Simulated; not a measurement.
# YGe2Rh2, PBE: a self-consistent calculation at fixed positions

Program: an electronic-structure code (development build), plane waves with its own PAW datasets. The cell is strained, with displaced atoms. It was generated, and needn't be a real material.

## Input

Lengths are in Å, energies in eV and positions fractional. Keys for the starting density, mixing and convergence are left out.

```yaml
crystal:
  lattice:
    - [-0.003903, 4.05749, 0.007829]
    - [4.052689, -0.003903, -0.029448]
    - [2.061021, 2.017055, -5.054274]
  atoms:
    - { symbol: "Y", position: [0.990377, 0.993682, 0.049577] }
    - { symbol: Ge, position: [0.405375, 0.418569, 0.222971] }
    - { symbol: Ge, position: [0.656617, 0.654263, 0.793229] }
    - { symbol: Rh, position: [0.753437, 0.325967, 0.409436] }
    - { symbol: Rh, position: [0.287223, 0.704827, 0.447352] }
kpoints:
  mp_grid: { grid: [5, 5, 4], shift: [0.0, 0.0, 0.5] }
magnetization:
  spin_polarized: false
scf:
  occupations: { method: fermi_dirac }
  lower_state_search: "off"
hamiltonian:
  pseudopotentials: { kind: paw }
  xc: pbe
basis:
  ecutwfc: 420
```

## Result

- Free energy: -25243.2082 eV per cell, -5048.6416 eV per atom (its zero depends on the PAW datasets)
- Energy extrapolated to zero smearing: -25243.1661 eV per cell
- Valence electrons: 73
- k-points at the start of the run: 50
- Spin: not polarised

Electrons near each atom are the smooth valence density's integral over a sphere (radii in Å: Y 1.40, Ge 1.40, Rh 1.40). The spheres may overlap, only waves up to 11 Å⁻¹ are summed, and the values aren't ionic charges.

| Atom | Electrons |
|---|---|
| Y 1 | 9.09 |
| Ge 2 | 15.02 |
| Ge 3 | 13.21 |
| Rh 4 | 16.92 |
| Rh 5 | 16.90 |

Long-wave Fourier components of the smooth valence density, as its integral over the cell times exp(-iG·r), in electrons:

| h k l | d, Å | Re | Im |
|---|---|---|---|
| 0 0 1 | 5.043 | -12.6 | -15.2 |
| 0 1 1 | 3.779 | -4.60 | 5.42 |
| 1 0 0 | 3.769 | -11.1 | 3.74 |
| 1 0 1 | 3.759 | -6.06 | 4.62 |
| 0 1 0 | 3.741 | -18.3 | 4.81 |
| 1 -1 0 | 2.870 | 5.54 | 1.31 |
| 1 1 1 | 2.865 | 1.45 | -14.2 |
| 0 1 2 | 2.606 | 8.12 | -6.59 |
| 1 0 -1 | 2.594 | 13.2 | 0.37 |
| 1 0 2 | 2.584 | 4.75 | -8.54 |
| 0 1 -1 | 2.569 | 20.1 | -4.74 |
| 0 0 2 | 2.522 | -1.46 | 13.0 |
| 1 -1 -1 | 2.508 | 21.8 | -6.20 |
| 1 1 2 | 2.499 | 23.3 | 5.86 |

This state isn't known to be the ground state.
